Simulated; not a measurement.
# NbCs2Cl6, PBE: a self-consistent calculation at fixed positions

Program: an electronic-structure code (development build), plane waves with its own PAW datasets. The cell is a known structure type with other elements put in, then strained and with its atoms displaced. It was generated, and needn't be a real material.

## Input

Lengths are in Å, energies in eV and positions fractional. Keys for the starting density, mixing and convergence are left out.

```yaml
crystal:
  lattice:
    - [-0.059958, 4.987085, 4.948631]
    - [5.013714, -0.043978, 4.932651]
    - [5.086953, 5.044344, -0.117217]
  atoms:
    - { symbol: Nb, position: [0.985513, 0.981326, 0.004367] }
    - { symbol: Cs, position: [0.262248, 0.247079, 0.231644] }
    - { symbol: Cs, position: [0.755679, 0.737649, 0.738542] }
    - { symbol: Cl, position: [0.787244, 0.24149, 0.217849] }
    - { symbol: Cl, position: [0.239749, 0.777964, 0.227511] }
    - { symbol: Cl, position: [0.247753, 0.754367, 0.759768] }
    - { symbol: Cl, position: [0.791354, 0.211376, 0.766637] }
    - { symbol: Cl, position: [0.238061, 0.239722, 0.751905] }
    - { symbol: Cl, position: [0.72904, 0.776723, 0.251919] }
kpoints:
  mp_grid: { grid: [3, 3, 3], shift: [0.0, 0.5, 0.0] }
magnetization:
  spin_polarized: false
scf:
  occupations: { method: fermi_dirac }
  lower_state_search: "off"
hamiltonian:
  pseudopotentials: { kind: paw }
  xc: pbe
basis:
  ecutwfc: 420
```

## Result

- Free energy: -22385.1093 eV per cell, -2487.2344 eV per atom (its zero depends on the PAW datasets)
- Energy extrapolated to zero smearing: -22384.9920 eV per cell
- Valence electrons: 73
- k-points at the start of the run: 14
- Spin: not polarised

Electrons near each atom are the smooth valence density's integral over a sphere (radii in Å: Nb 1.40, Cs 1.40, Cl 1.28). The spheres may overlap, only waves up to 11 Å⁻¹ are summed, and the values aren't ionic charges.

| Atom | Electrons |
|---|---|
| Nb 1 | 11.52 |
| Cs 2 | 6.70 |
| Cs 3 | 6.70 |
| Cl 4 | 6.26 |
| Cl 5 | 6.26 |
| Cl 6 | 6.26 |
| Cl 7 | 6.37 |
| Cl 8 | 6.23 |
| Cl 9 | 6.29 |

Long-wave Fourier components of the smooth valence density, as its integral over the cell times exp(-iG·r), in electrons:

| h k l | d, Å | Re | Im |
|---|---|---|---|
| 0 0 1 | 5.914 | 13.8 | -0.11 |
| 1 0 0 | 5.824 | 13.2 | 0.44 |
| 0 1 0 | 5.801 | 14.3 | 1.17 |
| 1 1 1 | 5.732 | 13.1 | 1.70 |
| 0 1 1 | 5.079 | 9.35 | -1.81 |
| 1 0 1 | 5.037 | 9.74 | 1.61 |
| 1 1 0 | 4.997 | 8.92 | -0.18 |
| 1 0 -1 | 3.610 | 7.59 | -0.76 |
| 0 1 -1 | 3.584 | 7.71 | 0.49 |
| 1 1 2 | 3.580 | 7.37 | 2.78 |
| 1 -1 0 | 3.572 | 7.90 | 2.39 |
| 1 2 1 | 3.516 | 6.80 | 3.47 |
| 2 1 1 | 3.512 | 7.14 | 1.17 |
| 0 1 2 | 3.086 | 4.02 | 0.15 |

This state isn't known to be the ground state.
